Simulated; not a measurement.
# AsRu, LDA: a self-consistent calculation at fixed positions

Program: an electronic-structure code (development build), plane waves with its own PAW datasets. The cell is a known structure type with other elements put in, at an estimated volume. It was generated, and needn't be a real material.

## Input

Lengths are in Å, energies in eV and positions fractional. Keys for the starting density, mixing and convergence are left out.

```yaml
crystal:
  lattice:
    - [3.23206716, 0.0, 0.0]
    - [0.0, 3.23206716, 0.0]
    - [0.0, 0.0, 3.23206716]
  atoms:
    - { symbol: As, position: [0.5, 0.5, 0.5] }
    - { symbol: Ru, position: [0.0, 0.0, 0.0] }
kpoints:
  mp_grid: { grid: [6, 6, 6], shift: [0.0, 0.0, 0.0] }
magnetization:
  spin_polarized: false
scf:
  occupations: { method: fermi_dirac }
  lower_state_search: "off"
hamiltonian:
  pseudopotentials: { kind: paw }
  xc: lda
basis:
  ecutwfc: 420
```

## Result

- Free energy: -10531.3846 eV per cell, -5265.6923 eV per atom (its zero depends on the PAW datasets)
- Energy extrapolated to zero smearing: -10531.3510 eV per cell
- Valence electrons: 31
- k-points at the start of the run: 20
- Spin: not polarised

Electrons near each atom are the smooth valence density's integral over a sphere (radii in Å: As 1.40, Ru 1.40). The spheres may overlap, only waves up to 11 Å⁻¹ are summed, and the values aren't ionic charges.

| Atom | Electrons |
|---|---|
| As 1 | 13.98 |
| Ru 2 | 14.91 |

Long-wave Fourier components of the smooth valence density, as its integral over the cell times exp(-iG·r), in electrons:

| h k l | d, Å | Re | Im |
|---|---|---|---|
| 0 0 1 | 3.232 | -0.21 | 0.00 |
| 0 1 0 | 3.232 | -0.21 | 0.00 |
| 1 0 0 | 3.232 | -0.21 | 0.00 |
| 0 1 1 | 2.285 | 15.2 | 0.00 |
| 0 1 -1 | 2.285 | 15.2 | 0.00 |
| 1 0 1 | 2.285 | 15.2 | 0.00 |
| 1 0 -1 | 2.285 | 15.2 | 0.00 |
| 1 1 0 | 2.285 | 15.2 | 0.00 |
| 1 -1 0 | 2.285 | 15.2 | 0.00 |
| 1 1 1 | 1.866 | -1.54 | 0.00 |
| 1 1 -1 | 1.866 | -1.54 | 0.00 |
| 1 -1 1 | 1.866 | -1.54 | 0.00 |
| 1 -1 -1 | 1.866 | -1.54 | 0.00 |
| 0 0 2 | 1.616 | 9.35 | 0.00 |

This state isn't known to be the ground state.
